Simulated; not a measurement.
# Zn2GaAgS4, r2SCAN: a self-consistent calculation at fixed positions

Program: an electronic-structure code (development build), plane waves with its own PAW datasets. The cell is a known structure type with other elements put in, then strained and with its atoms displaced. It was generated, and needn't be a real material.

## Input

Lengths are in Å, energies in eV and positions fractional. Keys for the starting density, mixing and convergence are left out.

```yaml
crystal:
  lattice:
    - [-0.025955, 5.494258, -0.037477]
    - [5.462315, -0.025955, -0.023067]
    - [2.740951, 2.771147, -5.379805]
  atoms:
    - { symbol: Zn, position: [0.708423, 0.233483, 0.520629] }
    - { symbol: Zn, position: [0.246036, 0.755326, 0.535457] }
    - { symbol: Ga, position: [0.017784, 0.999592, 0.97443] }
    - { symbol: Ag, position: [0.523682, 0.506115, 0.986598] }
    - { symbol: S, position: [0.632336, 0.625931, 0.274005] }
    - { symbol: S, position: [0.374311, 0.870804, 0.746514] }
    - { symbol: S, position: [0.15072, 0.117171, 0.254656] }
    - { symbol: S, position: [0.894608, 0.360287, 0.742668] }
kpoints:
  mp_grid: { grid: [4, 4, 4], shift: [0.5, 0.0, 0.0] }
magnetization:
  spin_polarized: false
scf:
  occupations: { method: fermi_dirac, width: 0.0448 }
  lower_state_search: "off"
hamiltonian:
  pseudopotentials: { kind: paw }
  xc: r2scan
basis:
  ecutwfc: 500
```

## Result

- Free energy: -21674.1189 eV per cell, -2709.2649 eV per atom (its zero depends on the PAW datasets)
- Energy extrapolated to zero smearing: -21674.1189 eV per cell
- Valence electrons: 80
- k-points at the start of the run: 32
- Spin: not polarised

Electrons near each atom are the smooth valence density's integral over a sphere (radii in Å: Zn 1.40, Ga 1.40, Ag 1.40, S 1.32). The spheres may overlap, only waves up to 11 Å⁻¹ are summed, and the values aren't ionic charges.

| Atom | Electrons |
|---|---|
| Zn 1 | 11.47 |
| Zn 2 | 11.62 |
| Ga 3 | 12.16 |
| Ag 4 | 18.30 |
| S 5 | 5.45 |
| S 6 | 5.73 |
| S 7 | 5.40 |
| S 8 | 5.50 |

Long-wave Fourier components of the smooth valence density, as its integral over the cell times exp(-iG·r), in electrons:

| h k l | d, Å | Re | Im |
|---|---|---|---|
| 0 0 1 | 5.349 | 5.80 | 6.73 |
| 1 0 1 | 4.915 | -1.48 | 1.76 |
| 0 1 1 | 4.882 | -6.79 | 1.05 |
| 1 0 0 | 4.860 | -7.36 | 0.06 |
| 0 1 0 | 4.848 | -3.33 | 0.65 |
| 1 -1 0 | 3.892 | 5.94 | -4.87 |
| 1 1 1 | 3.855 | 6.45 | 0.48 |
| 1 -1 1 | 3.153 | 37.7 | -12.4 |
| 1 1 2 | 3.151 | 39.5 | 10.1 |
| 1 -1 -1 | 3.142 | 39.3 | 11.0 |
| 1 1 0 | 3.104 | 37.9 | -11.7 |
| 1 0 2 | 3.010 | -7.85 | 2.39 |
| 0 1 2 | 2.998 | -2.34 | 0.05 |
| 0 1 -1 | 2.974 | -4.02 | -0.18 |

This state isn't known to be the ground state.
